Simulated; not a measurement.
# BrFeO2, a composed functional: a self-consistent calculation at fixed positions

Program: an electronic-structure code (development build), plane waves with its own PAW datasets. The cell is a known structure type with other elements put in, at an estimated volume. It was generated, and needn't be a real material.

## Input

Lengths are in Å, energies in eV and positions fractional. Keys for the starting density, mixing and convergence are left out.

```yaml
crystal:
  lattice:
    - [1.52380623, 2.63930851, 0.0]
    - [-1.52380623, 2.63930851, 0.0]
    - [0.0, -1.75953867, 5.62483028]
  atoms:
    - { symbol: Br, position: [0.0, 0.0, 0.0] }
    - { symbol: Fe, position: [0.5, 0.5, 0.5] }
    - { symbol: O, position: [0.228, 0.228, 0.684] }
    - { symbol: O, position: [0.772, 0.772, 0.316] }
kpoints:
  mp_grid: { grid: [7, 7, 3], shift: [0.5, 0.5, 0.0] }
magnetization:
  spin_polarized: false
scf:
  occupations: { method: fermi_dirac }
  lower_state_search: "off"
hamiltonian:
  pseudopotentials: { kind: paw }
  xc: { exchange: { rpw86: 0.27, b88: 0.73 }, correlation: pbesol }
basis:
  ecutwfc: 420
```

## Result

- Free energy: -8442.0194 eV per cell, -2110.5049 eV per atom (its zero depends on the PAW datasets)
- Energy extrapolated to zero smearing: -8441.9080 eV per cell
- Valence electrons: 35
- k-points at the start of the run: 44
- Spin: not polarised

Electrons near each atom are the smooth valence density's integral over a sphere (radii in Å: Br 1.40, Fe 1.40, O 0.95). The spheres may overlap, only waves up to 11 Å⁻¹ are summed, and the values aren't ionic charges.

| Atom | Electrons |
|---|---|
| Br 1 | 5.93 |
| Fe 2 | 15.98 |
| O 3 | 5.56 |
| O 4 | 5.56 |

Long-wave Fourier components of the smooth valence density, as its integral over the cell times exp(-iG·r), in electrons:

| h k l | d, Å | Re | Im |
|---|---|---|---|
| 0 0 1 | 5.625 | -13.3 | 0.00 |
| 0 0 2 | 2.812 | 7.73 | 0.00 |
| 0 1 0 | 2.608 | -7.26 | 0.00 |
| 1 1 -1 | 2.608 | -7.26 | 0.00 |
| 1 0 0 | 2.608 | -7.26 | 0.00 |
| 1 1 0 | 2.519 | 4.64 | 0.00 |
| 0 1 -1 | 2.519 | 4.63 | 0.00 |
| 1 0 -1 | 2.519 | 4.63 | 0.00 |
| 0 1 1 | 2.237 | 16.4 | 0.00 |
| 1 0 1 | 2.237 | 16.4 | 0.00 |
| 1 1 -2 | 2.237 | 16.4 | 0.00 |
| 1 1 1 | 2.079 | -3.78 | 0.00 |
| 0 1 -2 | 2.079 | -3.78 | 0.00 |
| 1 0 -2 | 2.079 | -3.78 | 0.00 |

This state isn't known to be the ground state.
